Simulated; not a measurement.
# Sn, r2SCAN: a self-consistent calculation at fixed positions

Program: an electronic-structure code (development build), plane waves with its own PAW datasets. The system is an isolated atom, molecule or cluster in a periodic box.

## Input

Lengths are in Å, energies in eV and positions fractional. Keys for the starting density, mixing and convergence are left out.

```yaml
crystal:
  lattice:
    - [7.603827, 0.0, 0.0]
    - [0.0, 7.878752, 0.0]
    - [0.0, 0.0, 8.023234]
  atoms:
    - { symbol: Sn, position: [0.5, 0.5, 0.5], spin: 2.0 }
kpoints:
  mp_grid: { grid: [1, 1, 1], shift: [0.0, 0.0, 0.0] }
magnetization:
  spin_polarized: true
scf:
  occupations: { method: gaussian, width: 0.0532 }
hamiltonian:
  pseudopotentials: { kind: paw }
  xc: r2scan
basis:
  ecutwfc: 500
```

## Result

- Free energy: -6035.3410 eV per cell, -6035.3410 eV per atom (its zero depends on the PAW datasets)
- Energy extrapolated to zero smearing: -6035.3410 eV per cell
- Valence electrons: 14
- k-points at the start of the run: 1 (the crystal's symmetry wasn't imposed)
- Spin: collinear
- Total spin moment of the cell: about 2.0 μB

Electrons near each atom are the smooth valence density's integral over a sphere (radii in Å: Sn 1.40). The spheres may overlap, only waves up to 11 Å⁻¹ are summed, and the values aren't ionic charges. The spin moments are the program's own, from other spheres that don't overlap.

| Atom | Electrons | Spin moment, μB |
|---|---|---|
| Sn 1 | 11.97 | 1.97 |

Long-wave Fourier components of the smooth valence density, as its integral over the cell times exp(-iG·r), in electrons:

| h k l | d, Å | Re | Im |
|---|---|---|---|
| 0 0 1 | 8.023 | -12.6 | 0.00 |
| 0 1 0 | 7.879 | -12.6 | 0.00 |
| 1 0 0 | 7.604 | -12.6 | 0.00 |
| 0 1 1 | 5.622 | 11.4 | 0.00 |
| 0 1 -1 | 5.622 | 11.6 | 0.00 |
| 1 0 1 | 5.519 | 11.7 | 0.00 |
| 1 0 -1 | 5.519 | 11.4 | 0.00 |
| 1 1 0 | 5.471 | 11.3 | 0.00 |
| 1 -1 0 | 5.471 | 11.7 | 0.00 |
| 1 1 1 | 4.520 | -10.5 | 0.00 |
| 1 1 -1 | 4.520 | -10.4 | 0.00 |
| 1 -1 1 | 4.520 | -11.0 | 0.00 |
| 1 -1 -1 | 4.520 | -10.6 | 0.00 |
| 0 0 2 | 4.012 | 9.82 | 0.00 |

This state isn't known to be the ground state.
